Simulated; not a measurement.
# CTl, PBE0: a self-consistent calculation at fixed positions

Program: an electronic-structure code (development build), plane waves with its own PAW datasets. The cell is a known structure type with other elements put in, then strained and with its atoms displaced. It was generated, and needn't be a real material.

## Input

Lengths are in Å, energies in eV and positions fractional. Keys for the starting density, mixing and convergence are left out.

```yaml
crystal:
  lattice:
    - [3.413641, 0.116859, 0.002652]
    - [0.116859, 3.371997, -0.028633]
    - [0.002652, -0.028633, 3.391309]
  atoms:
    - { symbol: C, position: [0.972371, 0.031798, 0.015809] }
    - { symbol: Tl, position: [0.477071, 0.471499, 0.502841] }
kpoints:
  mp_grid: { grid: [3, 3, 3], shift: [0, 0, 0] }
magnetization:
  spin_polarized: false
scf:
  occupations: { method: fermi_dirac }
hamiltonian:
  pseudopotentials: { kind: paw }
  xc: pbe0
basis:
  ecutwfc: 420
```

## Result

The hybrid ran on the mesh above. Its free energy and density were then corrected to a 5×5×5 mesh, by adding the change that a PBE run showed between the two meshes.

- Free energy: -11689.7491 eV per cell, -5844.8746 eV per atom (its zero depends on the PAW datasets)
- Valence electrons: 17
- k-points at the start of the run: 14
- Spin: not polarised

Electrons near each atom are the smooth valence density's integral over a sphere (radii in Å: C 1.06, Tl 1.40). The spheres may overlap, only waves up to 11 Å⁻¹ are summed, and the values aren't ionic charges.

| Atom | Electrons |
|---|---|
| C 1 | 3.04 |
| Tl 2 | 11.17 |

Long-wave Fourier components of the smooth valence density, as its integral over the cell times exp(-iG·r), in electrons:

| h k l | d, Å | Re | Im |
|---|---|---|---|
| 1 0 0 | 3.408 | -5.26 | -0.69 |
| 0 0 1 | 3.391 | -5.28 | -0.10 |
| 0 1 0 | 3.366 | -5.17 | -1.86 |
| 1 1 0 | 2.482 | 6.82 | 1.69 |
| 0 1 -1 | 2.409 | 6.71 | 0.87 |
| 1 0 1 | 2.406 | 6.68 | 0.77 |
| 1 0 -1 | 2.401 | 6.64 | 1.26 |
| 0 1 1 | 2.369 | 6.45 | 0.39 |
| 1 -1 0 | 2.316 | 6.25 | 0.34 |
| 1 1 -1 | 2.013 | -2.66 | -1.23 |
| 1 1 1 | 1.992 | -2.73 | -1.27 |
| 1 -1 1 | 1.925 | -2.74 | 0.43 |
| 1 -1 -1 | 1.901 | -2.74 | 0.44 |
| 2 0 0 | 1.704 | 3.19 | 0.98 |

This state isn't known to be the ground state.
